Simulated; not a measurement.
# CB2TbNi2, r2SCAN: a self-consistent calculation at fixed positions

Program: an electronic-structure code (development build), plane waves with its own PAW datasets. The cell matches entry 1521228 of the Crystallography Open Database, at 1.026 times its volume per atom.

## Input

Lengths are in Å, energies in eV and positions fractional. Keys for the starting density, mixing and convergence are left out.

```yaml
crystal:
  lattice:
    - [-1.78893703, 1.78893703, 5.26884103]
    - [1.78893703, -1.78893703, 5.26884103]
    - [1.78893703, 1.78893703, -5.26884103]
  atoms:
    - { symbol: C, position: [0.0, 0.0, 0.0] }
    - { symbol: B, position: [0.1425, 0.1425, 0.0] }
    - { symbol: B, position: [0.8575, 0.8575, 0.0] }
    - { symbol: Tb, position: [0.5, 0.5, 0.0] }
    - { symbol: Ni, position: [0.75, 0.25, 0.5] }
    - { symbol: Ni, position: [0.25, 0.75, 0.5] }
kpoints:
  mp_grid: { grid: [5, 5, 7], shift: [0.5, 0.5, 0.5] }
magnetization:
  spin_polarized: false
scf:
  occupations: { method: fermi_dirac }
  lower_state_search: standard
hamiltonian:
  pseudopotentials: { kind: paw }
  xc: r2scan
basis:
  ecutwfc: 500
```

## Result

- Free energy: -22209.8533 eV per cell, -3701.6422 eV per atom (its zero depends on the PAW datasets)
- Energy extrapolated to zero smearing: -22209.7825 eV per cell
- Valence electrons: 65
- k-points at the start of the run: 88 (the crystal's symmetry wasn't imposed)
- Spin: not polarised

Electrons near each atom are the smooth valence density's integral over a sphere (radii in Å: C 1.06, B 1.15, Tb 1.40, Ni 1.38). The spheres may overlap, only waves up to 11 Å⁻¹ are summed, and the values aren't ionic charges.

| Atom | Electrons |
|---|---|
| C 1 | 4.23 |
| B 2 | 3.32 |
| B 3 | 3.32 |
| Tb 4 | 16.94 |
| Ni 5 | 18.09 |
| Ni 6 | 18.09 |

Long-wave Fourier components of the smooth valence density, as its integral over the cell times exp(-iG·r), in electrons:

| h k l | d, Å | Re | Im |
|---|---|---|---|
| 1 1 -1 | 5.269 | -14.5 | 0.00 |
| 0 1 -1 | 3.388 | -7.88 | 0.00 |
| 0 1 0 | 3.388 | -7.87 | 0.00 |
| 1 0 0 | 3.388 | -7.88 | 0.00 |
| 1 0 -1 | 3.388 | -7.87 | 0.00 |
| 2 2 -2 | 2.634 | 36.0 | 0.00 |
| 0 0 1 | 2.530 | -10.8 | 0.00 |
| 1 -1 0 | 2.530 | -10.8 | 0.00 |
| 1 2 -2 | 2.506 | -9.71 | 0.00 |
| 1 2 -1 | 2.506 | -9.71 | 0.00 |
| 2 1 -1 | 2.506 | -9.71 | 0.00 |
| 2 1 -2 | 2.506 | -9.72 | 0.00 |
| 0 2 -1 | 2.281 | 33.5 | 0.00 |
| 1 1 0 | 2.281 | 33.5 | 0.00 |

This state isn't known to be the ground state.
